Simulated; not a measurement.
# Sr3V2O8, a composed functional +U: a self-consistent calculation at fixed positions

Program: an electronic-structure code (development build), plane waves with its own PAW datasets. The cell is strained, with displaced atoms. It was generated, and needn't be a real material.

## Input

Lengths are in Å, energies in eV and positions fractional. Keys for the starting density, mixing and convergence are left out.

```yaml
crystal:
  lattice:
    - [2.7667163, 1.61387742, 6.61373924]
    - [-2.7560878, 1.61515671, 6.60897059]
    - [0.00642214, -3.19054083, 6.60203158]
  atoms:
    - { symbol: Sr, position: [0.00262533, 0.00038706, 0.99219721] }
    - { symbol: Sr, position: [0.80130493, 0.80242142, 0.79513749] }
    - { symbol: Sr, position: [0.20404485, 0.20312827, 0.19977377] }
    - { symbol: V, position: [0.59489435, 0.59474856, 0.59821098], spin: 2.0 }
    - { symbol: V, position: [0.40428717, 0.40973658, 0.4015748], spin: 2.0 }
    - { symbol: O, position: [0.67306993, 0.67063336, 0.68156577] }
    - { symbol: O, position: [0.32589913, 0.32559789, 0.32316451] }
    - { symbol: O, position: [0.73120353, 0.2396779, 0.72797094] }
    - { symbol: O, position: [0.72716807, 0.72765828, 0.24623473] }
    - { symbol: O, position: [0.24896058, 0.72386808, 0.72208366] }
    - { symbol: O, position: [0.26716638, 0.75717743, 0.27480568] }
    - { symbol: O, position: [0.7570542, 0.27070473, 0.27343674] }
    - { symbol: O, position: [0.27431157, 0.27344345, 0.75616795] }
kpoints:
  mp_grid: { grid: [4, 4, 4], shift: [0.0, 0.5, 0.5] }
magnetization:
  spin_polarized: true
scf:
  occupations: { method: fermi_dirac }
hamiltonian:
  pseudopotentials: { kind: paw }
  xc:
    exchange: { pbe: { weight: 1.0, kappa: 0.805, mu: 0.2022 } }
    correlation: pbe
  hubbard:
    projectors: all-electron-ortho-atomic
    sites: [{ species: V, l: d, u_eff: 2.92 }]
basis:
  ecutwfc: 420
```

## Result

- Free energy: -20954.0853 eV per cell, -1611.8527 eV per atom (its zero depends on the PAW datasets)
- Energy extrapolated to zero smearing: -20954.0853 eV per cell
- Valence electrons: 104
- k-points at the start of the run: 32
- Spin: collinear, with every site's spin moment under 0.01 μB

Electrons near each atom are the smooth valence density's integral over a sphere (radii in Å: Sr 1.40, V 1.40, O 0.95). The spheres may overlap, only waves up to 11 Å⁻¹ are summed, and the values aren't ionic charges.

| Atom | Electrons |
|---|---|
| Sr 1 | 8.04 |
| Sr 2 | 8.06 |
| Sr 3 | 8.06 |
| V 4 | 16.23 |
| V 5 | 16.12 |
| O 6 | 5.87 |
| O 7 | 5.84 |
| O 8 | 5.80 |
| O 9 | 5.80 |
| O 10 | 5.83 |
| O 11 | 5.83 |
| O 12 | 5.80 |
| O 13 | 5.79 |

Long-wave Fourier components of the smooth valence density, as its integral over the cell times exp(-iG·r), in electrons:

| h k l | d, Å | Re | Im |
|---|---|---|---|
| 1 1 1 | 6.608 | 0.72 | 0.41 |
| 0 0 1 | 4.666 | -13.6 | 0.45 |
| 1 0 0 | 4.657 | -13.6 | -0.24 |
| 0 1 0 | 4.656 | -13.8 | 0.04 |
| 1 1 0 | 4.330 | 8.32 | 0.29 |
| 1 0 1 | 4.312 | 7.05 | 0.17 |
| 0 1 1 | 4.305 | 7.61 | -0.17 |
| 2 1 1 | 3.449 | -15.6 | 0.04 |
| 1 2 1 | 3.445 | -15.4 | 0.37 |
| 1 1 2 | 3.443 | -15.2 | 0.16 |
| 2 2 2 | 3.304 | -21.7 | 0.52 |
| 2 2 1 | 3.064 | 20.8 | -1.16 |
| 2 1 2 | 3.054 | 20.0 | 0.16 |
| 1 2 2 | 3.049 | 20.5 | 0.14 |

This state isn't known to be the ground state.
